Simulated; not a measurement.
# Se4Al2Cu2, PBE: a self-consistent calculation at fixed positions

Program: an electronic-structure code (development build), plane waves with its own PAW datasets. The cell is disordered. It was generated, and needn't be a real material.

## Input

Lengths are in Å, energies in eV and positions fractional. Keys for the starting density, mixing and convergence are left out.

```yaml
crystal:
  lattice:
    - [5.435693, -0.251938, -0.005123]
    - [0.336328, 5.764711, 0.155729]
    - [0.691076, 0.455697, 5.803224]
  atoms:
    - { symbol: Se, position: [0.39054, 0.635088, 0.26998] }
    - { symbol: Se, position: [0.150086, 0.146283, 0.990873] }
    - { symbol: Se, position: [0.901617, 0.726027, 0.167491] }
    - { symbol: Se, position: [0.626143, 0.3474, 0.952114] }
    - { symbol: Al, position: [0.013801, 0.410137, 0.586557] }
    - { symbol: Al, position: [0.293735, 0.723857, 0.801643] }
    - { symbol: Cu, position: [0.402728, 0.100301, 0.414962] }
    - { symbol: Cu, position: [0.797134, 0.946436, 0.716853] }
kpoints:
  mp_grid: { grid: [4, 3, 3], shift: [0.5, 0.5, 0.5] }
magnetization:
  spin_polarized: false
scf:
  occupations: { method: fermi_dirac }
  lower_state_search: "off"
hamiltonian:
  pseudopotentials: { kind: paw }
  xc: pbe
basis:
  ecutwfc: 420
```

## Result

- Free energy: -36198.4428 eV per cell, -4524.8054 eV per atom (its zero depends on the PAW datasets)
- Energy extrapolated to zero smearing: -36198.3615 eV per cell
- Valence electrons: 108
- k-points at the start of the run: 18
- Spin: not polarised

Electrons near each atom are the smooth valence density's integral over a sphere (radii in Å: Se 1.40, Al 1.40, Cu 1.40). The spheres may overlap, only waves up to 11 Å⁻¹ are summed, and the values aren't ionic charges.

| Atom | Electrons |
|---|---|
| Se 1 | 14.81 |
| Se 2 | 14.78 |
| Se 3 | 14.77 |
| Se 4 | 14.77 |
| Al 5 | 1.67 |
| Al 6 | 1.71 |
| Cu 7 | 18.00 |
| Cu 8 | 18.05 |

Long-wave Fourier components of the smooth valence density, as the integral over the cell of the density times exp(-iG·r), in electrons:

| h k l | d, Å | Re | Im |
|---|---|---|---|
| 0 0 1 | 5.789 | 13.3 | -10.4 |
| 0 1 0 | 5.741 | 17.8 | -1.93 |
| 1 0 0 | 5.407 | -8.84 | 2.67 |
| 0 1 1 | 4.322 | 0.47 | 8.96 |
| 1 0 1 | 4.194 | -7.85 | 17.9 |
| 1 -1 0 | 3.937 | 18.8 | -12.4 |
| 1 1 0 | 3.935 | -4.24 | 12.8 |
| 0 1 -1 | 3.868 | -25.7 | -22.5 |
| 1 0 -1 | 3.746 | 36.5 | -2.47 |
| 1 1 1 | 3.522 | 7.30 | -1.78 |
| 1 -1 1 | 3.265 | 0.70 | -2.38 |
| 1 -1 -1 | 3.246 | 28.1 | -13.5 |
| 1 1 -1 | 3.039 | 24.1 | -13.7 |
| 0 0 2 | 2.894 | -2.80 | 7.36 |

This state isn't known to be the ground state.
